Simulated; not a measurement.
# Br6TeK2, Hartree-Fock: a self-consistent calculation at fixed positions

Program: an electronic-structure code (development build), plane waves with its own PAW datasets. The cell is strained, with displaced atoms. It was generated, and needn't be a real material.

## Input

Lengths are in Å, energies in eV and positions fractional. Keys for the starting density, mixing and convergence are left out.

```yaml
crystal:
  lattice:
    - [0.081611, 5.539117, 5.41948]
    - [5.429158, 0.00657, 5.494521]
    - [5.405795, 5.590796, 0.029932]
  atoms:
    - { symbol: Br, position: [0.742747, 0.271135, 0.199168] }
    - { symbol: Br, position: [0.274581, 0.781193, 0.208153] }
    - { symbol: Br, position: [0.267296, 0.79811, 0.72665] }
    - { symbol: Br, position: [0.782706, 0.200801, 0.773361] }
    - { symbol: Br, position: [0.25917, 0.28662, 0.703636] }
    - { symbol: Br, position: [0.754375, 0.716492, 0.253168] }
    - { symbol: Te, position: [0.000992, 0.001412, 0.958917] }
    - { symbol: K, position: [0.240859, 0.233684, 0.284777] }
    - { symbol: K, position: [0.749382, 0.762189, 0.785055] }
kpoints:
  mp_grid: { grid: [2, 2, 2], shift: [0, 0, 0] }
magnetization:
  spin_polarized: false
scf:
  occupations: { method: fermi_dirac }
hamiltonian:
  pseudopotentials: { kind: paw }
  xc: hf
basis:
  ecutwfc: 420
```

## Result

The hybrid ran on the mesh above. Its free energy and density were then corrected to a 3×3×3 mesh, by adding the change that a PBE run showed between the two meshes.

- Free energy: -26431.5613 eV per cell, -2936.8401 eV per atom (its zero depends on the PAW datasets)
- Valence electrons: 76
- k-points at the start of the run: 8
- Spin: not polarised

Electrons near each atom are the smooth valence density's integral over a sphere (radii in Å: Br 1.40, Te 1.40, K 1.40). The spheres may overlap, only waves up to 11 Å⁻¹ are summed, and the values aren't ionic charges.

| Atom | Electrons |
|---|---|
| Br 1 | 6.16 |
| Br 2 | 6.15 |
| Br 3 | 6.25 |
| Br 4 | 6.33 |
| Br 5 | 6.06 |
| Br 6 | 6.07 |
| Te 7 | 13.91 |
| K 8 | 7.77 |
| K 9 | 7.77 |

Long-wave Fourier components of the smooth valence density, as its integral over the cell times exp(-iG·r), in electrons:

| h k l | d, Å | Re | Im |
|---|---|---|---|
| 1 1 1 | 6.349 | 13.0 | 2.86 |
| 0 1 0 | 6.339 | 16.1 | -0.02 |
| 0 0 1 | 6.300 | 14.6 | 3.03 |
| 1 0 0 | 6.222 | 13.0 | -0.25 |
| 1 0 1 | 5.561 | 9.39 | 10.4 |
| 1 1 0 | 5.441 | 8.92 | -4.23 |
| 0 1 1 | 5.376 | 9.41 | 8.46 |
| 0 1 -1 | 3.906 | 14.5 | -2.50 |
| 1 1 2 | 3.886 | 12.9 | 0.66 |
| 2 1 1 | 3.873 | 13.8 | 2.24 |
| 1 2 1 | 3.862 | 14.6 | 1.70 |
| 1 -1 0 | 3.845 | 15.0 | 0.26 |
| 1 0 -1 | 3.787 | 13.8 | 1.83 |
| 1 0 2 | 3.348 | 5.03 | 5.42 |

This state isn't known to be the ground state.
